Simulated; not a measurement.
# Ag6Se4Cs2, r2SCAN: a self-consistent calculation at fixed positions

Program: an electronic-structure code (development build), plane waves with its own PAW datasets. The cell is a known structure type with other elements put in, then strained and with its atoms displaced. It was generated, and needn't be a real material.

## Input

Lengths are in Å, energies in eV and positions fractional. Keys for the starting density, mixing and convergence are left out.

```yaml
crystal:
  lattice:
    - [0.051583, 4.457478, 0.050258]
    - [8.669755, -2.131274, 0.148545]
    - [3.580033, -0.050281, -8.486455]
  atoms:
    - { symbol: Ag, position: [0.045324, 0.092688, 0.612829] }
    - { symbol: Ag, position: [0.92921, 0.876871, 0.408637] }
    - { symbol: Se, position: [0.529255, 0.044302, 0.784853] }
    - { symbol: Se, position: [0.480034, 0.943478, 0.236168] }
    - { symbol: Ag, position: [0.575958, 0.182067, 0.339905] }
    - { symbol: Ag, position: [0.42188, 0.803733, 0.644138] }
    - { symbol: Ag, position: [0.680388, 0.373867, 0.555976] }
    - { symbol: Ag, position: [0.327603, 0.614944, 0.446441] }
    - { symbol: Se, position: [0.188039, 0.396527, 0.314571] }
    - { symbol: Se, position: [0.798709, 0.603942, 0.686991] }
    - { symbol: Cs, position: [0.114374, 0.268971, 0.958224] }
    - { symbol: Cs, position: [0.848854, 0.718388, 0.04161] }
kpoints:
  mp_grid: { grid: [4, 3, 2], shift: [0.5, 0.5, 0.5] }
magnetization:
  spin_polarized: false
scf:
  occupations: { method: cold, width: 0.2887 }
  lower_state_search: "off"
hamiltonian:
  pseudopotentials: { kind: paw }
  xc: r2scan
basis:
  ecutwfc: 500
```

## Result

- Free energy: -78914.1310 eV per cell, -6576.1776 eV per atom (its zero depends on the PAW datasets)
- Energy extrapolated to zero smearing: -78914.1310 eV per cell
- Valence electrons: 196
- k-points at the start of the run: 12
- Spin: not polarised

Electrons near each atom are the smooth valence density's integral over a sphere (radii in Å: Ag 1.40, Se 1.40, Cs 1.40). The spheres may overlap, only waves up to 11 Å⁻¹ are summed, and the values aren't ionic charges.

| Atom | Electrons |
|---|---|
| Ag 1 | 17.96 |
| Ag 2 | 18.03 |
| Se 3 | 14.99 |
| Se 4 | 15.04 |
| Ag 5 | 17.96 |
| Ag 6 | 17.97 |
| Ag 7 | 17.95 |
| Ag 8 | 18.00 |
| Se 9 | 14.96 |
| Se 10 | 15.00 |
| Cs 11 | 6.69 |
| Cs 12 | 6.69 |

Long-wave Fourier components of the smooth valence density, as the integral over the cell of the density times exp(-iG·r), in electrons:

| h k l | d, Å | Re | Im |
|---|---|---|---|
| 0 0 1 | 8.555 | -75.7 | 0.92 |
| 0 1 0 | 8.077 | 17.4 | 3.37 |
| 0 1 1 | 7.398 | -2.98 | -2.84 |
| 0 1 -1 | 5.018 | 15.1 | -5.31 |
| 0 1 2 | 4.539 | -11.3 | 5.15 |
| 1 0 0 | 4.328 | -22.6 | 4.38 |
| 0 2 1 | 4.322 | 25.3 | -0.60 |
| 0 0 2 | 4.277 | -12.4 | 0.93 |
| 1 -1 0 | 4.264 | -14.8 | 3.53 |
| 0 2 0 | 4.038 | 4.95 | 0.25 |
| 1 -1 -1 | 4.010 | -15.7 | -4.00 |
| 1 0 1 | 3.990 | -11.3 | 1.89 |
| 1 0 -1 | 3.745 | 19.2 | -3.31 |
| 0 2 2 | 3.699 | -24.8 | 4.91 |

This state isn't known to be the ground state.
